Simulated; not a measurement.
# Na2Br8Pt6, PBEsol: a self-consistent calculation at fixed positions

Program: an electronic-structure code (development build), plane waves with its own PAW datasets. The cell is a known structure type with other elements put in, then strained and with its atoms displaced. It was generated, and needn't be a real material.

## Input

Lengths are in Å, energies in eV and positions fractional. Keys for the starting density, mixing and convergence are left out.

```yaml
crystal:
  lattice:
    - [6.845917, 0.102394, -0.144455]
    - [0.102394, 7.019951, 0.111238]
    - [-0.144455, 0.111238, 6.898363]
  atoms:
    - { symbol: Na, position: [0.000881, 0.982767, 0.001959] }
    - { symbol: Na, position: [0.522795, 0.498237, 0.49662] }
    - { symbol: Br, position: [0.24514, 0.263765, 0.243404] }
    - { symbol: Br, position: [0.240053, 0.760831, 0.754083] }
    - { symbol: Br, position: [0.763608, 0.741568, 0.237943] }
    - { symbol: Br, position: [0.774821, 0.25316, 0.731238] }
    - { symbol: Br, position: [0.743071, 0.741292, 0.765081] }
    - { symbol: Br, position: [0.76089, 0.254364, 0.233212] }
    - { symbol: Br, position: [0.24599, 0.242971, 0.754714] }
    - { symbol: Br, position: [0.263851, 0.745671, 0.264278] }
    - { symbol: Pt, position: [0.242829, 0.000245, 0.507581] }
    - { symbol: Pt, position: [0.493609, 0.723983, 0.01739] }
    - { symbol: Pt, position: [0.746901, 0.987111, 0.502956] }
    - { symbol: Pt, position: [0.506554, 0.254764, 0.977266] }
    - { symbol: Pt, position: [0.982279, 0.516431, 0.731416] }
    - { symbol: Pt, position: [0.011316, 0.478414, 0.246911] }
kpoints:
  mp_grid: { grid: [3, 3, 3], shift: [0.5, 0.0, 0.0] }
magnetization:
  spin_polarized: false
scf:
  occupations: { method: fermi_dirac }
  lower_state_search: "off"
hamiltonian:
  pseudopotentials: { kind: paw }
  xc: pbesol
basis:
  ecutwfc: 420
```

## Result

- Free energy: -99145.4360 eV per cell, -6196.5897 eV per atom (its zero depends on the PAW datasets)
- Energy extrapolated to zero smearing: -99145.3427 eV per cell
- Valence electrons: 182
- k-points at the start of the run: 14
- Spin: not polarised

Electrons near each atom are the smooth valence density's integral over a sphere (radii in Å: Na 1.40, Br 1.40, Pt 1.40). The spheres may overlap, only waves up to 11 Å⁻¹ are summed, and the values aren't ionic charges.

| Atom | Electrons |
|---|---|
| Na 1 | 8.27 |
| Na 2 | 8.26 |
| Br 3 | 6.55 |
| Br 4 | 6.41 |
| Br 5 | 6.40 |
| Br 6 | 6.38 |
| Br 7 | 6.51 |
| Br 8 | 6.38 |
| Br 9 | 6.42 |
| Br 10 | 6.35 |
| Pt 11 | 17.09 |
| Pt 12 | 17.18 |
| Pt 13 | 16.98 |
| Pt 14 | 17.10 |
| Pt 15 | 17.21 |
| Pt 16 | 17.33 |

Long-wave Fourier components of the smooth valence density, as its integral over the cell times exp(-iG·r), in electrons:

| h k l | d, Å | Re | Im |
|---|---|---|---|
| 0 1 0 | 7.015 | -3.86 | 1.33 |
| 0 0 1 | 6.891 | -0.87 | 1.25 |
| 1 0 0 | 6.839 | 2.09 | 1.75 |
| 0 1 1 | 4.999 | -15.5 | 2.07 |
| 1 1 0 | 4.973 | -11.1 | -3.12 |
| 1 0 -1 | 4.961 | -13.5 | -0.62 |
| 0 1 -1 | 4.837 | -15.6 | -2.78 |
| 1 -1 0 | 4.824 | -10.2 | -1.77 |
| 1 0 1 | 4.754 | -17.7 | -0.70 |
| 1 -1 -1 | 4.053 | -7.37 | 0.70 |
| 1 1 -1 | 4.048 | 7.00 | 2.33 |
| 1 1 1 | 4.018 | 1.87 | 1.64 |
| 1 -1 1 | 3.857 | 12.4 | 0.27 |
| 0 2 0 | 3.507 | 10.3 | 1.39 |

This state isn't known to be the ground state.
